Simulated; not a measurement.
# Nd2S4Li2, PBE +U: a self-consistent calculation at fixed positions

Program: an electronic-structure code (development build), plane waves with its own PAW datasets. The cell is a known structure type with other elements put in, at an estimated volume. It was generated, and needn't be a real material.

## Input

Lengths are in Å, energies in eV and positions fractional. Keys for the starting density, mixing and convergence are left out.

```yaml
crystal:
  lattice:
    - [3.90257111, 0.0, 0.0]
    - [-3.90257111, 6.75945788, 0.0]
    - [0.0, -2.25314928, 6.45994478]
  atoms:
    - { symbol: Nd, position: [0.0, 0.0, 0.0] }
    - { symbol: Nd, position: [0.0, 0.5, 0.0] }
    - { symbol: S, position: [0.259, 0.259, 0.777] }
    - { symbol: S, position: [0.259, 0.759, 0.777] }
    - { symbol: S, position: [0.741, 0.241, 0.223] }
    - { symbol: S, position: [0.741, 0.741, 0.223] }
    - { symbol: Li, position: [0.5, 0.0, 0.5] }
    - { symbol: Li, position: [0.5, 0.5, 0.5] }
kpoints:
  mp_grid: { grid: [5, 3, 3], shift: [0.0, 0.0, 0.5] }
magnetization:
  spin_polarized: true
scf:
  occupations: { method: fermi_dirac }
hamiltonian:
  pseudopotentials: { kind: paw }
  xc: pbe
  hubbard:
    projectors: all-electron-ortho-atomic
    sites: [{ species: Nd, l: f, u_eff: 5.47 }]
basis:
  ecutwfc: 420
```

## Result

- Free energy: -18691.5686 eV per cell, -2336.4461 eV per atom (its zero depends on the PAW datasets)
- Energy extrapolated to zero smearing: -18691.5686 eV per cell
- Valence electrons: 58
- k-points at the start of the run: 23
- Spin: collinear
- Total spin moment of the cell: about 6.0 μB

Electrons near each atom are the smooth valence density's integral over a sphere (radii in Å: Nd 1.40, S 1.32, Li 1.40). The spheres may overlap, only waves up to 11 Å⁻¹ are summed, and the values aren't ionic charges. The spin moments are the program's own, from other spheres that don't overlap.

| Atom | Electrons | Spin moment, μB |
|---|---|---|
| Nd 1 | 11.64 | 2.95 |
| Nd 2 | 11.64 | 2.95 |
| S 3 | 5.48 | -0.02 |
| S 4 | 5.48 | -0.02 |
| S 5 | 5.48 | -0.02 |
| S 6 | 5.48 | -0.02 |
| Li 7 | 2.37 | 0.00 |
| Li 8 | 2.37 | 0.00 |

Long-wave Fourier components of the smooth valence density, as its integral over the cell times exp(-iG·r), in electrons:

| h k l | d, Å | Re | Im |
|---|---|---|---|
| 0 0 1 | 6.460 | 21.4 | 0.00 |
| 0 2 -1 | 3.329 | 10.2 | 0.00 |
| 1 0 0 | 3.329 | 10.2 | 0.00 |
| 1 -2 0 | 3.329 | 10.2 | 0.00 |
| 0 0 2 | 3.230 | 6.60 | 0.00 |
| 0 2 0 | 3.191 | 5.88 | 0.00 |
| 1 0 -1 | 3.191 | 5.88 | 0.00 |
| 1 -2 1 | 3.191 | 5.88 | 0.00 |
| 0 2 -2 | 2.772 | 24.3 | 0.00 |
| 1 0 1 | 2.772 | 24.3 | 0.00 |
| 1 -2 -1 | 2.772 | 24.3 | 0.00 |
| 0 2 1 | 2.547 | 4.76 | 0.00 |
| 1 0 -2 | 2.547 | 4.76 | 0.00 |
| 1 -2 2 | 2.547 | 4.76 | 0.00 |

This state isn't known to be the ground state. An open f shell has many self-consistent states, and a run often ends in a higher one.
